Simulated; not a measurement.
# BeFe2, a composed functional: a self-consistent calculation at fixed positions

Program: an electronic-structure code (development build), plane waves with its own PAW datasets. The cell is a known structure type with other elements put in, at an estimated volume. It was generated, and needn't be a real material.

## Input

Lengths are in Å, energies in eV and positions fractional. Keys for the starting density, mixing and convergence are left out.

```yaml
crystal:
  lattice:
    - [0.0, 2.436897, 2.436897]
    - [2.436897, 0.0, 2.436897]
    - [2.436897, 2.436897, 0.0]
  atoms:
    - { symbol: Be, position: [0.0, 0.0, 0.0] }
    - { symbol: Fe, position: [0.25, 0.25, 0.25] }
    - { symbol: Fe, position: [0.75, 0.75, 0.75] }
kpoints:
  mp_grid: { grid: [6, 6, 6], shift: [0.0, 0.0, 0.0] }
magnetization:
  spin_polarized: false
scf:
  occupations: { method: fermi_dirac, width: 0.1436 }
  lower_state_search: "off"
hamiltonian:
  pseudopotentials: { kind: paw }
  xc: { exchange: r2scan, correlation: pbe }
basis:
  ecutwfc: 500
```

## Result

- Free energy: -9060.7255 eV per cell, -3020.2418 eV per atom (its zero depends on the PAW datasets)
- Energy extrapolated to zero smearing: -9060.5275 eV per cell
- Valence electrons: 34
- k-points at the start of the run: 16
- Spin: not polarised

Electrons near each atom are the smooth valence density's integral over a sphere (radii in Å: Be 1.31, Fe 1.40). The spheres may overlap, only waves up to 11 Å⁻¹ are summed, and the values aren't ionic charges.

| Atom | Electrons |
|---|---|
| Be 1 | 3.49 |
| Fe 2 | 16.34 |
| Fe 3 | 16.34 |

Long-wave Fourier components of the smooth valence density, as its integral over the cell times exp(-iG·r), in electrons:

| h k l | d, Å | Re | Im |
|---|---|---|---|
| 0 0 1 | 2.814 | 0.60 | 0.00 |
| 0 1 0 | 2.814 | 0.60 | 0.00 |
| 1 0 0 | 2.814 | 0.60 | 0.00 |
| 1 1 1 | 2.814 | 0.60 | 0.00 |
| 0 1 1 | 2.437 | -19.5 | 0.00 |
| 1 0 1 | 2.437 | -19.5 | 0.00 |
| 1 1 0 | 2.437 | -19.5 | 0.00 |
| 1 2 1 | 1.723 | 14.2 | 0.00 |
| 2 1 1 | 1.723 | 14.2 | 0.00 |
| 0 1 -1 | 1.723 | 14.2 | 0.00 |
| 1 0 -1 | 1.723 | 14.2 | 0.00 |
| 1 1 2 | 1.723 | 14.2 | 0.00 |
| 1 -1 0 | 1.723 | 14.2 | 0.00 |
| 0 1 2 | 1.470 | -0.15 | 0.00 |

This state isn't known to be the ground state.
